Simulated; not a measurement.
# C4, BLYP: a self-consistent calculation at fixed positions

Program: an electronic-structure code (development build), plane waves with its own PAW datasets. The system is an isolated atom, molecule or cluster in a periodic box.

## Input

Lengths are in Å, energies in eV and positions fractional. Keys for the starting density, mixing and convergence are left out.

```yaml
crystal:
  lattice:
    - [12.352186, 0.0, 0.0]
    - [0.0, 12.352186, 0.0]
    - [0.0, 0.0, 12.352186]
  atoms:
    - { symbol: C, position: [0.5, 0.5, 0.5] }
    - { symbol: C, position: [0.600092175, 0.500140053, 0.445193521] }
    - { symbol: C, position: [0.451444176, 0.401262305, 0.525711682] }
    - { symbol: C, position: [0.649670403, 0.401262305, 0.417790281] }
kpoints:
  mp_grid: { grid: [1, 1, 1], shift: [0.0, 0.0, 0.0] }
magnetization:
  spin_polarized: false
scf:
  occupations: { method: gaussian, width: 0.115 }
  lower_state_search: "off"
hamiltonian:
  pseudopotentials: { kind: paw }
  xc: blyp
basis:
  ecutwfc: 420
```

## Result

- Free energy: -995.6787 eV per cell, -248.9197 eV per atom (its zero depends on the PAW datasets)
- Energy extrapolated to zero smearing: -995.6393 eV per cell
- Valence electrons: 16
- k-points at the start of the run: 1
- Spin: not polarised

Electrons near each atom are the smooth valence density's integral over a sphere (radii in Å: C 1.06). The spheres may overlap, only waves up to 11 Å⁻¹ are summed, and the values aren't ionic charges.

| Atom | Electrons |
|---|---|
| C 1 | 4.19 |
| C 2 | 4.17 |
| C 3 | 3.54 |
| C 4 | 3.52 |

Long-wave Fourier components of the smooth valence density, as its integral over the cell times exp(-iG·r), in electrons:

| h k l | d, Å | Re | Im |
|---|---|---|---|
| 0 0 1 | 12.352 | -14.6 | -2.58 |
| 0 1 0 | 12.352 | -13.9 | -4.60 |
| 1 0 0 | 12.352 | -12.9 | 4.21 |
| 0 1 1 | 8.734 | 12.0 | 6.34 |
| 0 1 -1 | 8.734 | 13.5 | 1.86 |
| 1 0 1 | 8.734 | 14.3 | -2.03 |
| 1 0 -1 | 8.734 | 9.49 | -5.06 |
| 1 1 0 | 8.734 | 12.4 | -0.29 |
| 1 -1 0 | 8.734 | 10.2 | -7.10 |
| 1 1 1 | 7.131 | -13.0 | -2.26 |
| 1 1 -1 | 7.131 | -9.62 | 2.40 |
| 1 -1 1 | 7.131 | -11.9 | 5.80 |
| 1 -1 -1 | 7.131 | -7.33 | 6.63 |
| 0 0 2 | 6.176 | 11.1 | 4.03 |

This state isn't known to be the ground state.
